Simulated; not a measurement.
# Pt4Bi8, r2SCAN with spin-orbit coupling: a self-consistent calculation at fixed positions

Program: an electronic-structure code (development build), plane waves with its own PAW datasets. The cell is a crystal's, with a point defect. It was generated, and needn't be a real material.

## Input

Lengths are in Å, energies in eV and positions fractional. Keys for the starting density, mixing and convergence are left out.

```yaml
crystal:
  lattice:
    - [6.62175, -0.029836, 0.247926]
    - [-0.029836, 6.457413, -0.002969]
    - [0.247926, -0.002969, 6.645886]
  atoms:
    - { symbol: Pt, position: [0.025167, 0.988241, 0.995696] }
    - { symbol: Pt, position: [0.481858, 0.975037, 0.541987] }
    - { symbol: Pt, position: [0.532133, 0.483693, 0.994586] }
    - { symbol: Bi, position: [0.996859, 0.513132, 0.489331] }
    - { symbol: Pt, position: [0.362746, 0.368955, 0.386946] }
    - { symbol: Bi, position: [0.175547, 0.628021, 0.870656] }
    - { symbol: Bi, position: [0.866036, 0.108242, 0.668952] }
    - { symbol: Bi, position: [0.615899, 0.863216, 0.130674] }
    - { symbol: Bi, position: [0.624166, 0.609155, 0.652317] }
    - { symbol: Bi, position: [0.854237, 0.353208, 0.139835] }
    - { symbol: Bi, position: [0.133568, 0.89113, 0.34844] }
    - { symbol: Bi, position: [0.372198, 0.174684, 0.869372] }
kpoints:
  mp_grid: { grid: [3, 3, 3], shift: [0.0, 0.5, 0.5] }
magnetization:
  noncollinear: true
  spin_orbit: true
scf:
  occupations: { method: fermi_dirac }
hamiltonian:
  pseudopotentials: { kind: paw_fr }
  xc: r2scan
basis:
  ecutwfc: 500
```

## Result

- Free energy: -149061.9824 eV per cell, -12421.8319 eV per atom (its zero depends on the PAW datasets)
- Energy extrapolated to zero smearing: -149061.8858 eV per cell
- Valence electrons: 192
- k-points at the start of the run: 14
- Spin: spinor wavefunctions, with every site's spin moment under 0.01 μB

Electrons near each atom are the smooth valence density's integral over a sphere (radii in Å: Pt 1.40, Bi 1.40). The spheres may overlap, only waves up to 11 Å⁻¹ are summed, and the values aren't ionic charges.

| Atom | Electrons |
|---|---|
| Pt 1 | 17.29 |
| Pt 2 | 17.09 |
| Pt 3 | 17.51 |
| Bi 4 | 13.24 |
| Pt 5 | 16.88 |
| Bi 6 | 13.03 |
| Bi 7 | 13.02 |
| Bi 8 | 12.95 |
| Bi 9 | 13.16 |
| Bi 10 | 13.06 |
| Bi 11 | 13.07 |
| Bi 12 | 13.17 |

Long-wave Fourier components of the smooth valence density, as the integral over the cell of the density times exp(-iG·r), in electrons:

| h k l | d, Å | Re | Im |
|---|---|---|---|
| 0 0 1 | 6.632 | 5.02 | 4.47 |
| 1 0 0 | 6.608 | -10.5 | -6.09 |
| 0 1 0 | 6.457 | -0.18 | -3.23 |
| 1 0 1 | 4.866 | 1.65 | -0.71 |
| 1 -1 0 | 4.639 | 10.9 | -4.67 |
| 0 1 -1 | 4.627 | -0.06 | -3.57 |
| 0 1 1 | 4.626 | -1.27 | 0.95 |
| 1 1 0 | 4.597 | 10.1 | -0.86 |
| 1 0 -1 | 4.515 | 5.41 | 10.5 |
| 1 -1 1 | 3.899 | 17.8 | -2.66 |
| 1 1 1 | 3.873 | 27.0 | -1.20 |
| 1 -1 -1 | 3.711 | 24.1 | -3.40 |
| 1 1 -1 | 3.690 | 30.4 | -3.52 |
| 0 0 2 | 3.316 | 30.8 | 1.11 |

This state isn't known to be the ground state.
